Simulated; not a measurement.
# DyS, HSE06: a self-consistent calculation at fixed positions

Program: an electronic-structure code (development build), plane waves with its own PAW datasets. The cell is a known structure type with other elements put in, at an estimated volume. It was generated, and needn't be a real material.

## Input

Lengths are in Å, energies in eV and positions fractional. Keys for the starting density, mixing and convergence are left out.

```yaml
crystal:
  lattice:
    - [0.0, 2.801238, 2.801238]
    - [2.801238, 0.0, 2.801238]
    - [2.801238, 2.801238, 0.0]
  atoms:
    - { symbol: Dy, position: [0.0, 0.0, 0.0], spin: 5.0 }
    - { symbol: S, position: [0.5, 0.5, 0.5] }
kpoints:
  mp_grid: { grid: [3, 3, 3], shift: [0, 0, 0] }
magnetization:
  spin_polarized: true
scf:
  occupations: { method: fermi_dirac }
hamiltonian:
  pseudopotentials: { kind: paw }
  xc: hse06
basis:
  ecutwfc: 420
```

## Result

The hybrid ran on the mesh above. Its free energy and density were then corrected to a 6×6×6 mesh, by adding the change that a PBE run showed between the two meshes.

- Free energy: -11512.4469 eV per cell, -5756.2235 eV per atom (its zero depends on the PAW datasets)
- Valence electrons: 26
- k-points at the start of the run: 4
- Spin: collinear
- Total spin moment of the cell: about 4.4 μB

Electrons near each atom are the smooth valence density's integral over a sphere (radii in Å: Dy 1.40, S 1.32). The spheres may overlap, only waves up to 11 Å⁻¹ are summed, and the values aren't ionic charges. The spin moments are the program's own, from other spheres that don't overlap.

| Atom | Electrons | Spin moment, μB |
|---|---|---|
| Dy 1 | 17.88 | 4.43 |
| S 2 | 5.51 | -0.02 |

Long-wave Fourier components of the smooth valence density, as its integral over the cell times exp(-iG·r), in electrons:

| h k l | d, Å | Re | Im |
|---|---|---|---|
| 0 0 1 | 3.235 | 10.3 | 0.00 |
| 0 1 0 | 3.235 | 10.3 | 0.00 |
| 1 0 0 | 3.235 | 10.3 | 0.00 |
| 1 1 1 | 3.235 | 10.3 | 0.00 |
| 0 1 1 | 2.801 | 14.4 | 0.00 |
| 1 0 1 | 2.801 | 14.4 | 0.00 |
| 1 1 0 | 2.801 | 14.4 | 0.00 |
| 0 1 -1 | 1.981 | 9.33 | 0.00 |
| 1 0 -1 | 1.981 | 9.33 | 0.00 |
| 1 1 2 | 1.981 | 9.33 | 0.00 |
| 1 2 1 | 1.981 | 9.33 | 0.00 |
| 1 -1 0 | 1.981 | 9.33 | 0.00 |
| 2 1 1 | 1.981 | 9.33 | 0.00 |
| 0 1 2 | 1.689 | 6.68 | 0.00 |

A later search on this cell and these settings reached a lower state, so the state above isn't the ground state. A hybrid can settle in a wrong state on a partly filled d or f shell, so these values are doubtful.
